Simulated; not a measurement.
# Eu4Ga4Sn4, PBE: a self-consistent calculation at fixed positions

Program: an electronic-structure code (development build), plane waves with its own PAW datasets. The cell is strained, with displaced atoms. It was generated, and needn't be a real material.

## Input

Lengths are in Å, energies in eV and positions fractional. Keys for the starting density, mixing and convergence are left out.

```yaml
crystal:
  lattice:
    - [4.415325, -0.008153, -0.023531]
    - [-2.214723, 3.785797, 0.012426]
    - [-0.093969, 0.003045, 17.502677]
  atoms:
    - { symbol: Eu, position: [0.000272, 0.999931, 0.000455] }
    - { symbol: Eu, position: [0.952079, 0.969013, 0.496087] }
    - { symbol: Eu, position: [0.97334, 0.00888, 0.253972] }
    - { symbol: Eu, position: [0.994294, 0.975987, 0.740901] }
    - { symbol: Ga, position: [0.692871, 0.340344, 0.163263] }
    - { symbol: Ga, position: [0.305178, 0.630144, 0.668016] }
    - { symbol: Ga, position: [0.683067, 0.370105, 0.338229] }
    - { symbol: Ga, position: [0.355244, 0.65725, 0.837341] }
    - { symbol: Sn, position: [0.377991, 0.64926, 0.11868] }
    - { symbol: Sn, position: [0.590102, 0.279794, 0.620481] }
    - { symbol: Sn, position: [0.328505, 0.63907, 0.384291] }
    - { symbol: Sn, position: [0.638072, 0.292265, 0.887749] }
kpoints:
  mp_grid: { grid: [5, 5, 1], shift: [0.0, 0.5, 0.5] }
magnetization:
  spin_polarized: false
scf:
  occupations: { method: fermi_dirac }
  lower_state_search: "off"
hamiltonian:
  pseudopotentials: { kind: paw }
  xc: pbe
basis:
  ecutwfc: 420
```

## Result

- Free energy: -74274.1643 eV per cell, -6189.5137 eV per atom (its zero depends on the PAW datasets)
- Energy extrapolated to zero smearing: -74272.4593 eV per cell
- Valence electrons: 176
- k-points at the start of the run: 13
- Spin: not polarised

Electrons near each atom are the smooth valence density's integral over a sphere (radii in Å: Eu 1.40, Ga 1.40, Sn 1.40). The spheres may overlap, only waves up to 11 Å⁻¹ are summed, and the values aren't ionic charges.

| Atom | Electrons |
|---|---|
| Eu 1 | 14.74 |
| Eu 2 | 14.72 |
| Eu 3 | 14.88 |
| Eu 4 | 14.88 |
| Ga 5 | 12.23 |
| Ga 6 | 12.29 |
| Ga 7 | 12.26 |
| Ga 8 | 12.16 |
| Sn 9 | 12.45 |
| Sn 10 | 12.47 |
| Sn 11 | 12.50 |
| Sn 12 | 12.44 |

Long-wave Fourier components of the smooth valence density, as its integral over the cell times exp(-iG·r), in electrons:

| h k l | d, Å | Re | Im |
|---|---|---|---|
| 0 0 1 | 17.502 | -0.79 | -0.36 |
| 0 0 2 | 8.751 | -17.8 | -0.01 |
| 0 0 3 | 5.834 | 4.53 | -2.07 |
| 0 0 4 | 4.375 | -15.3 | 6.63 |
| 1 -1 0 | 3.819 | 13.7 | 5.30 |
| 1 0 0 | 3.807 | 1.71 | 4.29 |
| 0 1 0 | 3.782 | 4.19 | -0.45 |
| 1 -1 -1 | 3.739 | 1.94 | 1.99 |
| 1 0 -1 | 3.727 | -16.3 | 4.16 |
| 1 -1 1 | 3.724 | -4.45 | -0.22 |
| 1 0 1 | 3.713 | 12.0 | -3.38 |
| 0 1 1 | 3.697 | -6.33 | 2.38 |
| 0 1 -1 | 3.696 | 7.14 | -6.47 |
| 1 -1 -2 | 3.513 | 7.35 | 0.22 |

This state isn't known to be the ground state.
